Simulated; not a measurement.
# H4K2Mn2, r2SCAN: a self-consistent calculation at fixed positions

Program: an electronic-structure code (development build), plane waves with its own PAW datasets. The cell is a known structure type with other elements put in, at an estimated volume. It was generated, and needn't be a real material.

## Input

Lengths are in Å, energies in eV and positions fractional. Keys for the starting density, mixing and convergence are left out.

```yaml
crystal:
  lattice:
    - [4.838471, 0.0, 0.0]
    - [0.0, 4.838471, 0.0]
    - [0.0, 0.0, 7.49727497]
  atoms:
    - { symbol: H, position: [0.1223, 0.5, 0.5] }
    - { symbol: H, position: [0.5, 0.1223, 0.0] }
    - { symbol: H, position: [0.8777, 0.5, 0.5] }
    - { symbol: H, position: [0.5, 0.8777, 0.0] }
    - { symbol: K, position: [0.0, 0.0, 0.25] }
    - { symbol: K, position: [0.0, 0.0, 0.75] }
    - { symbol: Mn, position: [0.5, 0.5, 0.0] }
    - { symbol: Mn, position: [0.5, 0.5, 0.5] }
kpoints:
  mp_grid: { grid: [4, 4, 3], shift: [0.0, 0.0, 0.5] }
magnetization:
  spin_polarized: false
scf:
  occupations: { method: fermi_dirac, width: 0.0224 }
  lower_state_search: "off"
hamiltonian:
  pseudopotentials: { kind: paw }
  xc: r2scan
basis:
  ecutwfc: 500
```

## Result

- Free energy: -10945.3017 eV per cell, -1368.1627 eV per atom (its zero depends on the PAW datasets)
- Energy extrapolated to zero smearing: -10945.2794 eV per cell
- Valence electrons: 52
- k-points at the start of the run: 12
- Spin: not polarised

Electrons near each atom are the smooth valence density's integral over a sphere (radii in Å: H 0.66, K 1.40, Mn 1.40). The spheres may overlap, only waves up to 11 Å⁻¹ are summed, and the values aren't ionic charges.

| Atom | Electrons |
|---|---|
| H 1 | 0.62 |
| H 2 | 0.62 |
| H 3 | 0.62 |
| H 4 | 0.62 |
| K 5 | 7.80 |
| K 6 | 7.80 |
| Mn 7 | 14.01 |
| Mn 8 | 14.01 |

Long-wave Fourier components of the smooth valence density, as its integral over the cell times exp(-iG·r), in electrons:

| h k l | d, Å | Re | Im |
|---|---|---|---|
| 0 1 0 | 4.838 | -12.5 | 0.00 |
| 1 0 0 | 4.838 | -12.5 | 0.00 |
| 0 1 1 | 4.065 | 2.91 | 0.00 |
| 0 1 -1 | 4.065 | 2.91 | 0.00 |
| 1 0 1 | 4.065 | -2.91 | 0.00 |
| 1 0 -1 | 4.065 | -2.91 | 0.00 |
| 0 0 2 | 3.749 | 14.6 | 0.00 |
| 1 1 0 | 3.421 | 31.2 | 0.00 |
| 1 -1 0 | 3.421 | 31.2 | 0.00 |
| 0 1 2 | 2.963 | -31.0 | 0.00 |
| 0 1 -2 | 2.963 | -31.0 | 0.00 |
| 1 0 2 | 2.963 | -31.0 | 0.00 |
| 1 0 -2 | 2.963 | -31.0 | 0.00 |
| 1 1 2 | 2.527 | 8.41 | 0.00 |

This state isn't known to be the ground state.
